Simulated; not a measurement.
# PtGd, PBE: a self-consistent calculation at fixed positions

Program: an electronic-structure code (development build), plane waves with its own PAW datasets. The cell is a known structure type with other elements put in, at an estimated volume. It was generated, and needn't be a real material.

## Input

Lengths are in Å, energies in eV and positions fractional. Keys for the starting density, mixing and convergence are left out.

```yaml
crystal:
  lattice:
    - [3.554627, 0.0, 0.0]
    - [0.0, 3.554627, 0.0]
    - [0.0, 0.0, 3.554627]
  atoms:
    - { symbol: Pt, position: [0.0, 0.0, 0.0] }
    - { symbol: Gd, position: [0.5, 0.5, 0.5] }
kpoints:
  mp_grid: { grid: [5, 5, 5], shift: [0.0, 0.0, 0.0] }
magnetization:
  spin_polarized: false
scf:
  occupations: { method: fermi_dirac }
  lower_state_search: "off"
hamiltonian:
  pseudopotentials: { kind: paw }
  xc: pbe
basis:
  ecutwfc: 420
```

## Result

- Free energy: -21850.3822 eV per cell, -10925.1911 eV per atom (its zero depends on the PAW datasets)
- Energy extrapolated to zero smearing: -21849.9569 eV per cell
- Valence electrons: 36
- k-points at the start of the run: 10
- Spin: not polarised

Electrons near each atom are the smooth valence density's integral over a sphere (radii in Å: Pt 1.40, Gd 1.40). The spheres may overlap, only waves up to 11 Å⁻¹ are summed, and the values aren't ionic charges.

| Atom | Electrons |
|---|---|
| Pt 1 | 16.91 |
| Gd 2 | 15.88 |

Long-wave Fourier components of the smooth valence density, as the integral over the cell of the density times exp(-iG·r), in electrons:

| h k l | d, Å | Re | Im |
|---|---|---|---|
| 0 0 1 | 3.555 | 0.54 | 0.00 |
| 0 1 0 | 3.555 | 0.54 | 0.00 |
| 1 0 0 | 3.555 | 0.54 | 0.00 |
| 0 1 1 | 2.514 | 17.8 | 0.00 |
| 0 1 -1 | 2.514 | 17.8 | 0.00 |
| 1 0 1 | 2.514 | 17.8 | 0.00 |
| 1 0 -1 | 2.514 | 17.8 | 0.00 |
| 1 1 0 | 2.514 | 17.8 | 0.00 |
| 1 -1 0 | 2.514 | 17.8 | 0.00 |
| 1 1 1 | 2.052 | -0.33 | 0.00 |
| 1 1 -1 | 2.052 | -0.33 | 0.00 |
| 1 -1 1 | 2.052 | -0.33 | 0.00 |
| 1 -1 -1 | 2.052 | -0.33 | 0.00 |
| 0 0 2 | 1.777 | 10.4 | 0.00 |

This state isn't known to be the ground state. Spin polarisation was switched off, and a magnetic state may lie much lower.
